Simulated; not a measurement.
# Ge4N4O2, r2SCAN: a self-consistent calculation at fixed positions

Program: an electronic-structure code (development build), plane waves with its own PAW datasets. The cell matches entry 1001315 of the Crystallography Open Database, at 1.020 times its volume per atom.

## Input

Lengths are in Å, energies in eV and positions fractional. Keys for the starting density, mixing and convergence are left out.

```yaml
crystal:
  lattice:
    - [4.65771281, 2.86841423, 0.0]
    - [4.65771281, -2.86841423, 0.0]
    - [0.0, 0.0, -5.10667324]
  atoms:
    - { symbol: Ge, position: [0.314, 0.02, 0.624] }
    - { symbol: Ge, position: [0.686, 0.98, 0.124] }
    - { symbol: Ge, position: [0.98, 0.686, 0.624] }
    - { symbol: Ge, position: [0.02, 0.314, 0.124] }
    - { symbol: "N", position: [0.337, 0.051, 0.283] }
    - { symbol: "N", position: [0.663, 0.949, 0.783] }
    - { symbol: "N", position: [0.949, 0.663, 0.283] }
    - { symbol: "N", position: [0.051, 0.337, 0.783] }
    - { symbol: O, position: [0.279, 0.721, 0.77] }
    - { symbol: O, position: [0.721, 0.279, 0.27] }
kpoints:
  mp_grid: { grid: [4, 4, 4], shift: [0.0, 0.0, 0.5] }
magnetization:
  spin_polarized: false
scf:
  occupations: { method: fermi_dirac }
  lower_state_search: "off"
hamiltonian:
  pseudopotentials: { kind: paw }
  xc: r2scan
basis:
  ecutwfc: 500
```

## Result

- Free energy: -19887.9076 eV per cell, -1988.7908 eV per atom (its zero depends on the PAW datasets)
- Energy extrapolated to zero smearing: -19887.9076 eV per cell
- Valence electrons: 88
- k-points at the start of the run: 14
- Spin: not polarised

Electrons near each atom are the smooth valence density's integral over a sphere (radii in Å: Ge 1.40, N 1.02, O 0.95). The spheres may overlap, only waves up to 11 Å⁻¹ are summed, and the values aren't ionic charges.

| Atom | Electrons |
|---|---|
| Ge 1 | 14.15 |
| Ge 2 | 14.15 |
| Ge 3 | 14.15 |
| Ge 4 | 14.15 |
| N 5 | 5.14 |
| N 6 | 5.14 |
| N 7 | 5.14 |
| N 8 | 5.14 |
| O 9 | 5.66 |
| O 10 | 5.66 |

Long-wave Fourier components of the smooth valence density, as its integral over the cell times exp(-iG·r), in electrons:

| h k l | d, Å | Re | Im |
|---|---|---|---|
| 0 1 0 | 4.885 | 15.6 | 0.00 |
| 1 0 0 | 4.885 | 15.6 | 0.00 |
| 1 1 0 | 4.658 | -25.4 | 0.00 |
| 0 1 1 | 3.530 | -16.8 | -11.2 |
| 0 1 -1 | 3.530 | 16.8 | -11.2 |
| 1 0 1 | 3.530 | 16.8 | 11.2 |
| 1 0 -1 | 3.530 | -16.8 | 11.2 |
| 1 -1 0 | 2.868 | -21.3 | 0.00 |
| 1 2 0 | 2.731 | -30.4 | 0.00 |
| 2 1 0 | 2.731 | -30.4 | 0.00 |
| 0 0 2 | 2.553 | -18.6 | -27.8 |
| 1 -1 1 | 2.501 | 9.20 | 26.3 |
| 1 -1 -1 | 2.501 | -9.20 | 26.3 |
| 0 2 0 | 2.442 | -0.72 | 0.00 |

This state isn't known to be the ground state.
